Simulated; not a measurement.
# Se5Li6Pb2, PBE: a self-consistent calculation at fixed positions

Program: an electronic-structure code (development build), plane waves with its own PAW datasets. The cell is a stack of two films. It was generated, and needn't be a real material.

## Input

Lengths are in Å, energies in eV and positions fractional. Keys for the starting density, mixing and convergence are left out.

```yaml
crystal:
  lattice:
    - [4.261973, 0.050212, -0.012512]
    - [2.174471, 3.741716, 0.003068]
    - [-0.052365, 0.045058, 17.747571]
  atoms:
    - { symbol: Se, position: [0.626292, 0.395639, 0.095557] }
    - { symbol: Se, position: [0.964775, 0.684829, 0.291825] }
    - { symbol: Se, position: [0.273567, 0.056467, 0.472416] }
    - { symbol: Li, position: [0.94284, 0.692126, 0.147994] }
    - { symbol: Li, position: [0.336109, 0.003105, 0.32514] }
    - { symbol: Li, position: [0.637997, 0.332933, 0.519134] }
    - { symbol: Li, position: [0.261762, 0.039461, 0.04682] }
    - { symbol: Li, position: [0.629409, 0.371274, 0.237047] }
    - { symbol: Li, position: [0.953127, 0.689622, 0.431596] }
    - { symbol: Pb, position: [0.075685, 0.172231, 0.740341] }
    - { symbol: Pb, position: [0.422261, 0.488446, 0.937646] }
    - { symbol: Se, position: [0.404218, 0.490003, 0.641888] }
    - { symbol: Se, position: [0.749472, 0.820746, 0.847134] }
kpoints:
  mp_grid: { grid: [5, 5, 1], shift: [0.0, 0.5, 0.5] }
magnetization:
  spin_polarized: false
scf:
  occupations: { method: fermi_dirac }
  lower_state_search: "off"
hamiltonian:
  pseudopotentials: { kind: paw }
  xc: pbe
basis:
  ecutwfc: 420
```

## Result

- Free energy: -52397.5386 eV per cell, -4030.5799 eV per atom (its zero depends on the PAW datasets)
- Energy extrapolated to zero smearing: -52397.4962 eV per cell
- Valence electrons: 126
- k-points at the start of the run: 13
- Spin: not polarised

Electrons near each atom are the smooth valence density's integral over a sphere (radii in Å: Se 1.40, Li 1.40, Pb 1.40). The spheres may overlap, only waves up to 11 Å⁻¹ are summed, and the values aren't ionic charges.

| Atom | Electrons |
|---|---|
| Se 1 | 15.15 |
| Se 2 | 15.15 |
| Se 3 | 15.10 |
| Li 4 | 2.78 |
| Li 5 | 2.88 |
| Li 6 | 2.88 |
| Li 7 | 2.73 |
| Li 8 | 2.81 |
| Li 9 | 2.88 |
| Pb 10 | 11.88 |
| Pb 11 | 11.95 |
| Se 12 | 14.87 |
| Se 13 | 14.94 |

Long-wave Fourier components of the smooth valence density, as its integral over the cell times exp(-iG·r), in electrons:

| h k l | d, Å | Re | Im |
|---|---|---|---|
| 0 0 1 | 17.747 | 2.09 | 7.61 |
| 0 0 2 | 8.874 | -3.74 | 4.58 |
| 0 0 3 | 5.916 | -2.01 | -3.01 |
| 0 0 4 | 4.437 | -3.25 | -3.49 |
| 1 1 0 | 3.735 | 4.98 | 5.90 |
| 0 1 0 | 3.716 | -14.8 | 1.28 |
| 1 0 0 | 3.660 | -8.54 | -3.08 |
| 1 1 -1 | 3.656 | 7.36 | 4.28 |
| 1 1 1 | 3.653 | 14.2 | 11.4 |
| 0 1 1 | 3.641 | -7.37 | 6.04 |
| 0 1 -1 | 3.633 | -20.2 | -1.21 |
| 1 0 -1 | 3.590 | -15.2 | 32.8 |
| 1 0 1 | 3.579 | -2.45 | 13.9 |
| 0 0 5 | 3.549 | -34.4 | -22.3 |

This state isn't known to be the ground state.
